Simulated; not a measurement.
# TiNi, r2SCAN: a self-consistent calculation at fixed positions

Program: an electronic-structure code (development build), plane waves with its own PAW datasets. The cell is a known structure type with other elements put in, at an estimated volume. It was generated, and needn't be a real material.

## Input

Lengths are in Å, energies in eV and positions fractional. Keys for the starting density, mixing and convergence are left out.

```yaml
crystal:
  lattice:
    - [2.941864, 0.0, 0.0]
    - [0.0, 2.941864, 0.0]
    - [0.0, 0.0, 2.941864]
  atoms:
    - { symbol: Ti, position: [0.5, 0.5, 0.5] }
    - { symbol: Ni, position: [0.0, 0.0, 0.0] }
kpoints:
  mp_grid: { grid: [6, 6, 6], shift: [0.0, 0.0, 0.0] }
magnetization:
  spin_polarized: false
scf:
  occupations: { method: fermi_dirac, width: 0.0615 }
  lower_state_search: "off"
hamiltonian:
  pseudopotentials: { kind: paw }
  xc: r2scan
basis:
  ecutwfc: 500
```

## Result

- Free energy: -8350.2876 eV per cell, -4175.1438 eV per atom (its zero depends on the PAW datasets)
- Energy extrapolated to zero smearing: -8350.2618 eV per cell
- Valence electrons: 30
- k-points at the start of the run: 20
- Spin: not polarised

Electrons near each atom are the smooth valence density's integral over a sphere (radii in Å: Ti 1.40, Ni 1.38). The spheres may overlap, only waves up to 11 Å⁻¹ are summed, and the values aren't ionic charges.

| Atom | Electrons |
|---|---|
| Ti 1 | 11.30 |
| Ni 2 | 18.04 |

Long-wave Fourier components of the smooth valence density, as its integral over the cell times exp(-iG·r), in electrons:

| h k l | d, Å | Re | Im |
|---|---|---|---|
| 0 0 1 | 2.942 | 6.37 | 0.00 |
| 0 1 0 | 2.942 | 6.37 | 0.00 |
| 1 0 0 | 2.942 | 6.37 | 0.00 |
| 0 1 1 | 2.080 | 15.8 | 0.00 |
| 0 1 -1 | 2.080 | 15.8 | 0.00 |
| 1 0 1 | 2.080 | 15.8 | 0.00 |
| 1 0 -1 | 2.080 | 15.8 | 0.00 |
| 1 1 0 | 2.080 | 15.8 | 0.00 |
| 1 -1 0 | 2.080 | 15.8 | 0.00 |
| 1 1 1 | 1.698 | 5.12 | 0.00 |
| 1 1 -1 | 1.698 | 5.12 | 0.00 |
| 1 -1 1 | 1.698 | 5.12 | 0.00 |
| 1 -1 -1 | 1.698 | 5.12 | 0.00 |
| 0 0 2 | 1.471 | 10.5 | 0.00 |

This state isn't known to be the ground state.
